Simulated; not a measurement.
# Gd6Ga10, PBE: a self-consistent calculation at fixed positions

Program: an electronic-structure code (development build), plane waves with its own PAW datasets. The cell is a known structure type with other elements put in, then strained and with its atoms displaced. It was generated, and needn't be a real material.

## Input

Lengths are in Å, energies in eV and positions fractional. Keys for the starting density, mixing and convergence are left out.

```yaml
crystal:
  lattice:
    - [-5.828302, -0.0277, 0.013816]
    - [2.897688, 0.075667, 7.052401]
    - [2.955705, 8.735965, 0.070919]
  atoms:
    - { symbol: Gd, position: [0.006135, 0.994298, 0.004711] }
    - { symbol: Gd, position: [0.266997, 0.502279, 0.509389] }
    - { symbol: Gd, position: [0.589374, 0.496548, 0.135402] }
    - { symbol: Gd, position: [0.928111, 0.512548, 0.837272] }
    - { symbol: Gd, position: [0.344286, 0.023576, 0.65217] }
    - { symbol: Gd, position: [0.636657, 0.998811, 0.32683] }
    - { symbol: Ga, position: [0.434807, 0.893019, 0.994726] }
    - { symbol: Ga, position: [0.687682, 0.399758, 0.501254] }
    - { symbol: Ga, position: [0.904826, 0.308722, 0.123615] }
    - { symbol: Ga, position: [0.372729, 0.300502, 0.865473] }
    - { symbol: Ga, position: [0.748943, 0.811335, 0.63124] }
    - { symbol: Ga, position: [0.058987, 0.823977, 0.355527] }
    - { symbol: Ga, position: [0.220343, 0.684534, 0.186804] }
    - { symbol: Ga, position: [0.490193, 0.660908, 0.819548] }
    - { symbol: Ga, position: [0.92128, 0.179401, 0.674009] }
    - { symbol: Ga, position: [0.245553, 0.166082, 0.307323] }
kpoints:
  mp_grid: { grid: [4, 3, 2], shift: [0.5, 0.0, 0.5] }
magnetization:
  spin_polarized: false
scf:
  occupations: { method: fermi_dirac }
  lower_state_search: "off"
hamiltonian:
  pseudopotentials: { kind: paw }
  xc: pbe
basis:
  ecutwfc: 420
```

## Result

- Free energy: -93788.5364 eV per cell, -5861.7835 eV per atom (its zero depends on the PAW datasets)
- Energy extrapolated to zero smearing: -93786.0017 eV per cell
- Valence electrons: 238
- k-points at the start of the run: 12
- Spin: not polarised

Electrons near each atom are the smooth valence density's integral over a sphere (radii in Å: Gd 1.40, Ga 1.40). The spheres may overlap, only waves up to 11 Å⁻¹ are summed, and the values aren't ionic charges.

| Atom | Electrons |
|---|---|
| Gd 1 | 15.88 |
| Gd 2 | 15.88 |
| Gd 3 | 15.91 |
| Gd 4 | 15.88 |
| Gd 5 | 15.86 |
| Gd 6 | 15.89 |
| Ga 7 | 12.06 |
| Ga 8 | 12.02 |
| Ga 9 | 12.07 |
| Ga 10 | 12.17 |
| Ga 11 | 12.08 |
| Ga 12 | 12.09 |
| Ga 13 | 12.19 |
| Ga 14 | 12.21 |
| Ga 15 | 12.17 |
| Ga 16 | 12.19 |

Long-wave Fourier components of the smooth valence density, as its integral over the cell times exp(-iG·r), in electrons:

| h k l | d, Å | Re | Im |
|---|---|---|---|
| 0 0 1 | 8.721 | 3.34 | 0.66 |
| 0 1 0 | 7.058 | 1.40 | -0.91 |
| 0 1 1 | 5.535 | -2.82 | -2.95 |
| 0 1 -1 | 5.440 | -7.26 | 10.5 |
| 1 -1 -1 | 5.162 | 7.20 | -10.1 |
| 1 0 -1 | 5.158 | 9.24 | 3.24 |
| 1 0 0 | 5.152 | -5.59 | -8.32 |
| 1 -1 0 | 5.117 | 2.33 | 0.75 |
| 0 0 2 | 4.360 | -5.02 | -6.34 |
| 1 -1 -2 | 3.979 | -4.80 | -3.40 |
| 1 0 -2 | 3.959 | -14.2 | 3.67 |
| 1 0 1 | 3.951 | -2.43 | -4.41 |
| 1 -1 1 | 3.918 | -5.44 | 8.57 |
| 0 1 2 | 3.739 | -9.72 | 0.01 |

This state isn't known to be the ground state.
